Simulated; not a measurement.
# Si2OK2Bi2, r2SCAN: a self-consistent calculation at fixed positions

Program: an electronic-structure code (development build), plane waves with its own PAW datasets. The cell is a known structure type with other elements put in, at an estimated volume. It was generated, and needn't be a real material.

## Input

Lengths are in Å, energies in eV and positions fractional. Keys for the starting density, mixing and convergence are left out.

```yaml
crystal:
  lattice:
    - [2.823678, 4.89075, 0.0]
    - [-2.823678, 4.89075, 0.0]
    - [0.0, 0.0, 7.613398]
  atoms:
    - { symbol: Si, position: [0.0, 0.0, 0.28] }
    - { symbol: Si, position: [0.0, 0.0, 0.72] }
    - { symbol: O, position: [0.0, 0.0, 0.5] }
    - { symbol: K, position: [0.3333, 0.3334, 0.5] }
    - { symbol: K, position: [0.6667, 0.6666, 0.5] }
    - { symbol: Bi, position: [0.3333, 0.3334, 0.0] }
    - { symbol: Bi, position: [0.6667, 0.6666, 0.0] }
kpoints:
  mp_grid: { grid: [4, 4, 3], shift: [0.0, 0.0, 0.0] }
magnetization:
  spin_polarized: false
scf:
  occupations: { method: fermi_dirac }
  lower_state_search: "off"
hamiltonian:
  pseudopotentials: { kind: paw }
  xc: r2scan
basis:
  ecutwfc: 500
```

## Result

- Free energy: -29751.5323 eV per cell, -4250.2189 eV per atom (its zero depends on the PAW datasets)
- Energy extrapolated to zero smearing: -29751.4601 eV per cell
- Valence electrons: 62
- k-points at the start of the run: 14
- Spin: not polarised

Electrons near each atom are the smooth valence density's integral over a sphere (radii in Å: Si 1.40, O 0.95, K 1.40, Bi 1.40). The spheres may overlap, only waves up to 11 Å⁻¹ are summed, and the values aren't ionic charges.

| Atom | Electrons |
|---|---|
| Si 1 | 3.69 |
| Si 2 | 3.69 |
| O 3 | 5.88 |
| K 4 | 7.83 |
| K 5 | 7.83 |
| Bi 6 | 12.71 |
| Bi 7 | 12.71 |

Long-wave Fourier components of the smooth valence density, as its integral over the cell times exp(-iG·r), in electrons:

| h k l | d, Å | Re | Im |
|---|---|---|---|
| 0 0 1 | 7.613 | 4.17 | 0.00 |
| 0 1 0 | 4.891 | -8.11 | 0.00 |
| 1 0 0 | 4.891 | -8.09 | 0.00 |
| 1 1 0 | 4.891 | -8.09 | 0.00 |
| 0 1 1 | 4.115 | -9.96 | 0.00 |
| 0 1 -1 | 4.115 | -9.96 | 0.00 |
| 1 0 1 | 4.115 | -9.96 | 0.00 |
| 1 0 -1 | 4.115 | -9.96 | 0.00 |
| 1 1 1 | 4.115 | -9.96 | 0.00 |
| 1 1 -1 | 4.115 | -9.96 | 0.00 |
| 0 0 2 | 3.807 | 32.5 | 0.00 |
| 0 1 2 | 3.004 | -10.3 | 0.00 |
| 0 1 -2 | 3.004 | -10.3 | 0.00 |
| 1 0 2 | 3.004 | -10.3 | 0.00 |

This state isn't known to be the ground state.
